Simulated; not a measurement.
# LaP, r2SCAN: a self-consistent calculation at fixed positions

Program: an electronic-structure code (development build), plane waves with its own PAW datasets. The cell is a known structure type with other elements put in, then strained and with its atoms displaced. It was generated, and needn't be a real material.

## Input

Lengths are in Å, energies in eV and positions fractional. Keys for the starting density, mixing and convergence are left out.

```yaml
crystal:
  lattice:
    - [-0.006648, 3.030356, 3.055403]
    - [2.980097, -0.018767, 3.067523]
    - [3.001912, 3.06429, -0.040582]
  atoms:
    - { symbol: La, position: [0.00312, 0.962079, 0.01334] }
    - { symbol: P, position: [0.489903, 0.465861, 0.522197] }
kpoints:
  mp_grid: { grid: [5, 5, 5], shift: [0.5, 0.5, 0.5] }
magnetization:
  spin_polarized: false
scf:
  occupations: { method: fermi_dirac }
  lower_state_search: "off"
hamiltonian:
  pseudopotentials: { kind: paw }
  xc: r2scan
basis:
  ecutwfc: 500
```

## Result

- Free energy: -7027.4719 eV per cell, -3513.7359 eV per atom (its zero depends on the PAW datasets)
- Energy extrapolated to zero smearing: -7027.4709 eV per cell
- Valence electrons: 16
- k-points at the start of the run: 63
- Spin: not polarised

Electrons near each atom are the smooth valence density's integral over a sphere (radii in Å: La 1.40, P 1.39). The spheres may overlap, only waves up to 11 Å⁻¹ are summed, and the values aren't ionic charges.

| Atom | Electrons |
|---|---|
| La 1 | 8.13 |
| P 2 | 4.55 |

Long-wave Fourier components of the smooth valence density, as its integral over the cell times exp(-iG·r), in electrons:

| h k l | d, Å | Re | Im |
|---|---|---|---|
| 0 0 1 | 3.551 | 2.55 | -0.07 |
| 0 1 0 | 3.517 | 2.43 | 0.66 |
| 1 0 0 | 3.500 | 2.51 | -0.26 |
| 1 1 1 | 3.490 | 2.49 | 0.33 |
| 1 1 0 | 3.081 | 5.97 | 1.45 |
| 1 0 1 | 3.056 | 6.02 | -0.57 |
| 0 1 1 | 2.994 | 5.75 | 0.73 |
| 0 1 -1 | 2.189 | 2.34 | 0.80 |
| 1 0 -1 | 2.157 | 2.31 | 0.21 |
| 2 1 1 | 2.152 | 2.30 | 0.31 |
| 1 1 2 | 2.144 | 2.27 | 0.09 |
| 1 2 1 | 2.137 | 2.10 | 0.81 |
| 1 -1 0 | 2.134 | 2.16 | -0.52 |
| 1 1 -1 | 1.866 | 0.98 | 0.30 |

This state isn't known to be the ground state.
